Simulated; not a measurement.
# Ni2Li4F8, PBE +U: a self-consistent calculation at fixed positions

Program: an electronic-structure code (development build), plane waves with its own PAW datasets. The cell is a known structure type with other elements put in, at an estimated volume. It was generated, and needn't be a real material.

## Input

Lengths are in Å, energies in eV and positions fractional. Keys for the starting density, mixing and convergence are left out.

```yaml
crystal:
  lattice:
    - [3.0623861, 0.0, 0.0]
    - [0.0, 8.7343868, 0.0]
    - [-0.2576406, 0.0, 5.17531379]
  atoms:
    - { symbol: Ni, position: [0.0, 0.0, 0.0], spin: 2.0 }
    - { symbol: Ni, position: [0.0, 0.5, 0.5], spin: -2.0 }
    - { symbol: Li, position: [0.5128, 0.1826, 0.4272] }
    - { symbol: Li, position: [0.4872, 0.6826, 0.0728] }
    - { symbol: Li, position: [0.4872, 0.8174, 0.5728] }
    - { symbol: Li, position: [0.5128, 0.3174, 0.9272] }
    - { symbol: F, position: [0.5627, 0.4507, 0.2619] }
    - { symbol: F, position: [0.4373, 0.9507, 0.2381] }
    - { symbol: F, position: [0.4373, 0.5493, 0.7381] }
    - { symbol: F, position: [0.5627, 0.0493, 0.7619] }
    - { symbol: F, position: [0.0061, 0.1922, 0.1367] }
    - { symbol: F, position: [0.9939, 0.6922, 0.3633] }
    - { symbol: F, position: [0.9939, 0.8078, 0.8633] }
    - { symbol: F, position: [0.0061, 0.3078, 0.6367] }
kpoints:
  mp_grid: { grid: [6, 2, 4], shift: [0.0, 0.5, 0.5] }
magnetization:
  spin_polarized: true
scf:
  occupations: { method: fermi_dirac }
  lower_state_search: "off"
hamiltonian:
  pseudopotentials: { kind: paw }
  xc: pbe
  hubbard: { projectors: atomic, sites: [{ species: Ni, l: d, u_eff: 1.54 }] }
basis:
  ecutwfc: 420
```

## Result

- Free energy: -18973.8783 eV per cell, -1355.2770 eV per atom (its zero depends on the PAW datasets)
- Energy extrapolated to zero smearing: -18973.8781 eV per cell
- Valence electrons: 104
- k-points at the start of the run: 24
- Spin: collinear
- Total spin moment of the cell: about 0.0 μB

Electrons near each atom are the smooth valence density's integral over a sphere (radii in Å: Ni 1.38, Li 1.40, F 0.96). The spheres may overlap, only waves up to 11 Å⁻¹ are summed, and the values aren't ionic charges. The spin moments are the program's own, from other spheres that don't overlap.

| Atom | Electrons | Spin moment, μB |
|---|---|---|
| Ni 1 | 18.65 | 1.59 |
| Ni 2 | 18.65 | -1.59 |
| Li 3 | 2.93 | 0.00 |
| Li 4 | 2.93 | 0.00 |
| Li 5 | 2.93 | 0.00 |
| Li 6 | 2.93 | 0.00 |
| F 7 | 6.77 | -0.08 |
| F 8 | 6.77 | 0.08 |
| F 9 | 6.77 | -0.08 |
| F 10 | 6.77 | 0.08 |
| F 11 | 6.78 | 0.04 |
| F 12 | 6.78 | -0.04 |
| F 13 | 6.78 | 0.04 |
| F 14 | 6.78 | -0.04 |

Long-wave Fourier components of the smooth valence density, as its integral over the cell times exp(-iG·r), in electrons:

| h k l | d, Å | Re | Im |
|---|---|---|---|
| 0 1 1 | 4.452 | 35.3 | 0.00 |
| 0 1 -1 | 4.452 | 35.3 | 0.00 |
| 0 2 0 | 4.367 | 26.5 | 0.00 |
| 0 2 1 | 3.338 | -0.79 | 0.00 |
| 0 2 -1 | 3.338 | 0.79 | 0.00 |
| 1 0 0 | 3.059 | 21.5 | 0.00 |
| 1 1 0 | 2.887 | 2.29 | 0.00 |
| 1 -1 0 | 2.887 | -2.29 | 0.00 |
| 0 0 2 | 2.588 | 6.22 | 0.00 |
| 1 1 -1 | 2.573 | 38.3 | 0.00 |
| 1 -1 -1 | 2.573 | 38.3 | 0.00 |
| 0 3 1 | 2.538 | 19.9 | 0.00 |
| 0 3 -1 | 2.538 | 19.9 | 0.00 |
| 1 2 0 | 2.505 | -0.55 | 0.00 |

This state isn't known to be the ground state.
